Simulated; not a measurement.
# AgHg2Ti, PBE: a self-consistent calculation at fixed positions

Program: an electronic-structure code (development build), plane waves with its own PAW datasets. The cell is disordered. It was generated, and needn't be a real material.

## Input

Lengths are in Å, energies in eV and positions fractional. Keys for the starting density, mixing and convergence are left out.

```yaml
crystal:
  lattice:
    - [3.89476, 0.424241, 0.188552]
    - [-1.261627, 4.455752, -0.485571]
    - [0.183629, -0.643384, 4.551589]
  atoms:
    - { symbol: Ag, position: [0.214146, 0.242958, 0.260699] }
    - { symbol: Hg, position: [0.771112, 0.681242, 0.365323] }
    - { symbol: Hg, position: [0.267644, 0.676557, 0.951175] }
    - { symbol: Ti, position: [0.697296, 0.24275, 0.73832] }
kpoints:
  mp_grid: { grid: [5, 4, 4], shift: [0.0, 0.0, 0.0] }
magnetization:
  spin_polarized: false
scf:
  occupations: { method: fermi_dirac }
  lower_state_search: "off"
hamiltonian:
  pseudopotentials: { kind: paw }
  xc: pbe
basis:
  ecutwfc: 420
```

## Result

- Free energy: -37715.4703 eV per cell, -9428.8676 eV per atom (its zero depends on the PAW datasets)
- Energy extrapolated to zero smearing: -37715.3980 eV per cell
- Valence electrons: 71
- k-points at the start of the run: 42
- Spin: not polarised

Electrons near each atom are the smooth valence density's integral over a sphere (radii in Å: Ag 1.40, Hg 1.40, Ti 1.40). The spheres may overlap, only waves up to 11 Å⁻¹ are summed, and the values aren't ionic charges.

| Atom | Electrons |
|---|---|
| Ag 1 | 18.22 |
| Hg 2 | 18.79 |
| Hg 3 | 18.80 |
| Ti 4 | 10.64 |

Long-wave Fourier components of the smooth valence density, as its integral over the cell times exp(-iG·r), in electrons:

| h k l | d, Å | Re | Im |
|---|---|---|---|
| 0 0 1 | 4.455 | 2.87 | -13.4 |
| 0 1 0 | 4.454 | -12.6 | 3.89 |
| 1 0 0 | 3.863 | 0.82 | -6.24 |
| 0 1 -1 | 3.612 | -2.09 | 2.87 |
| 1 -1 0 | 3.178 | 5.78 | 0.31 |
| 1 0 1 | 2.965 | -8.43 | -26.2 |
| 1 0 -1 | 2.874 | 3.52 | -12.4 |
| 1 -1 1 | 2.867 | -19.3 | -18.8 |
| 0 1 1 | 2.829 | -2.17 | 6.12 |
| 1 1 0 | 2.714 | -5.24 | -0.10 |
| 1 1 -1 | 2.457 | 24.2 | -20.6 |
| 1 -1 -1 | 2.376 | -11.6 | 32.8 |
| 0 0 2 | 2.227 | -8.57 | 14.6 |
| 0 2 0 | 2.227 | -26.3 | -15.4 |

This state isn't known to be the ground state.
